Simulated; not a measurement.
# CdMnF6, r2SCAN with spin-orbit coupling: a self-consistent calculation at fixed positions

Program: an electronic-structure code (development build), plane waves with its own PAW datasets. The cell is a known structure type with other elements put in, then strained and with its atoms displaced. It was generated, and needn't be a real material.

## Input

Lengths are in Å, energies in eV and positions fractional. Keys for the starting density, mixing and convergence are left out.

```yaml
crystal:
  lattice:
    - [2.607644, 4.307168, 0.102188]
    - [-2.604981, 4.30563, 0.157254]
    - [-0.051151, -2.734209, 4.646598]
  atoms:
    - { symbol: Cd, position: [0.495691, 0.517667, 0.501402] }
    - { symbol: Mn, position: [0.018746, 0.01543, 0.009666] }
    - { symbol: F, position: [0.237361, 0.613674, 0.764107] }
    - { symbol: F, position: [0.914742, 0.233378, 0.798221] }
    - { symbol: F, position: [0.601128, 0.915238, 0.79907] }
    - { symbol: F, position: [0.774224, 0.376495, 0.22882] }
    - { symbol: F, position: [0.066582, 0.76915, 0.217596] }
    - { symbol: F, position: [0.359986, 0.083178, 0.209239] }
kpoints:
  mp_grid: { grid: [4, 4, 4], shift: [0.0, 0.5, 0.0] }
magnetization:
  noncollinear: true
  spin_orbit: true
scf:
  occupations: { method: gaussian, width: 0.0106 }
hamiltonian:
  pseudopotentials: { kind: paw_fr }
  xc: r2scan
basis:
  ecutwfc: 500
```

## Result

- Free energy: -17020.6965 eV per cell, -2127.5871 eV per atom (its zero depends on the PAW datasets)
- Energy extrapolated to zero smearing: -17020.6954 eV per cell
- Valence electrons: 77
- k-points at the start of the run: 32
- Spin: spinor wavefunctions, with every site's spin moment under 0.01 μB

Electrons near each atom are the smooth valence density's integral over a sphere (radii in Å: Cd 1.40, Mn 1.40, F 0.96). The spheres may overlap, only waves up to 11 Å⁻¹ are summed, and the values aren't ionic charges.

| Atom | Electrons |
|---|---|
| Cd 1 | 18.68 |
| Mn 2 | 16.30 |
| F 3 | 6.71 |
| F 4 | 6.78 |
| F 5 | 6.69 |
| F 6 | 6.72 |
| F 7 | 6.71 |
| F 8 | 6.75 |

Long-wave Fourier components of the smooth valence density, as its integral over the cell times exp(-iG·r), in electrons:

| h k l | d, Å | Re | Im |
|---|---|---|---|
| 0 0 1 | 4.726 | 3.96 | -0.77 |
| 0 1 0 | 4.310 | -1.08 | 0.50 |
| 1 0 0 | 4.270 | -0.69 | -2.33 |
| 1 1 -1 | 4.050 | -2.10 | -1.70 |
| 1 1 0 | 3.777 | 28.2 | -4.82 |
| 1 0 -1 | 3.754 | 27.9 | 2.41 |
| 0 1 -1 | 3.692 | 30.8 | -2.11 |
| 0 1 1 | 2.842 | 22.3 | -4.01 |
| 1 0 1 | 2.792 | 21.5 | -2.61 |
| 1 1 -2 | 2.659 | 18.2 | -1.17 |
| 1 -1 0 | 2.606 | 7.34 | 1.44 |
| 2 1 -1 | 2.514 | 8.21 | -4.90 |
| 1 2 -1 | 2.510 | 4.20 | -6.05 |
| 1 1 1 | 2.434 | -5.73 | -2.00 |

A later search on this cell and these settings reached a state 356 meV per atom lower, so the state above isn't the ground state.
